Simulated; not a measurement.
# Ge2Rh2, PBEsol: a self-consistent calculation at fixed positions

Program: an electronic-structure code (development build), plane waves with its own PAW datasets. The cell is a known structure type with other elements put in, at an estimated volume. It was generated, and needn't be a real material.

## Input

Lengths are in Å, energies in eV and positions fractional. Keys for the starting density, mixing and convergence are left out.

```yaml
crystal:
  lattice:
    - [3.67196995, 0.0, 0.0]
    - [1.83598497, -4.92666849, 0.0]
    - [0.0, 0.0, -3.78452633]
  atoms:
    - { symbol: Ge, position: [0.3986, 0.2028, 0.75] }
    - { symbol: Ge, position: [0.6014, 0.7972, 0.25] }
    - { symbol: Rh, position: [0.1443, 0.7114, 0.75], spin: 1, spin_axis: [0.1356, -0.63959, 0.75667] }
    - { symbol: Rh, position: [0.8557, 0.2886, 0.25], spin: 1, spin_axis: [-0.93547, 0.1466, -0.32155] }
kpoints:
  mp_grid: { grid: [5, 4, 5], shift: [0.5, 0.5, 0.5] }
magnetization:
  noncollinear: true
  spin_orbit: false
scf:
  occupations: { method: fermi_dirac }
hamiltonian:
  pseudopotentials: { kind: paw }
  xc: pbesol
basis:
  ecutwfc: 420
```

## Result

- Free energy: -21184.7527 eV per cell, -5296.1882 eV per atom (its zero depends on the PAW datasets)
- Energy extrapolated to zero smearing: -21184.7114 eV per cell
- Valence electrons: 62
- k-points at the start of the run: 30
- Spin: spinor wavefunctions, with every site's spin moment under 0.01 μB

Electrons near each atom are the smooth valence density's integral over a sphere (radii in Å: Ge 1.40, Rh 1.40). The spheres may overlap, only waves up to 11 Å⁻¹ are summed, and the values aren't ionic charges.

| Atom | Electrons |
|---|---|
| Ge 1 | 12.97 |
| Ge 2 | 12.97 |
| Rh 3 | 16.17 |
| Rh 4 | 16.17 |

Long-wave Fourier components of the smooth valence density, as its integral over the cell times exp(-iG·r), in electrons:

| h k l | d, Å | Re | Im |
|---|---|---|---|
| 0 1 0 | 4.927 | 0.09 | 0.00 |
| 1 1 0 | 3.441 | -1.96 | 0.00 |
| 1 0 0 | 3.441 | -1.96 | 0.00 |
| 0 1 1 | 3.001 | -2.40 | 0.00 |
| 0 1 -1 | 3.001 | 2.40 | 0.00 |
| 1 0 1 | 2.546 | 24.7 | 0.00 |
| 1 0 -1 | 2.546 | -24.7 | 0.00 |
| 1 1 1 | 2.546 | -24.7 | 0.00 |
| 1 1 -1 | 2.546 | 24.7 | 0.00 |
| 0 2 0 | 2.463 | -29.7 | 0.00 |
| 1 2 0 | 2.448 | -10.3 | 0.00 |
| 1 -1 0 | 2.448 | -10.3 | 0.00 |
| 0 2 1 | 2.064 | 14.8 | 0.00 |
| 0 2 -1 | 2.064 | -14.8 | 0.00 |

This state isn't known to be the ground state.
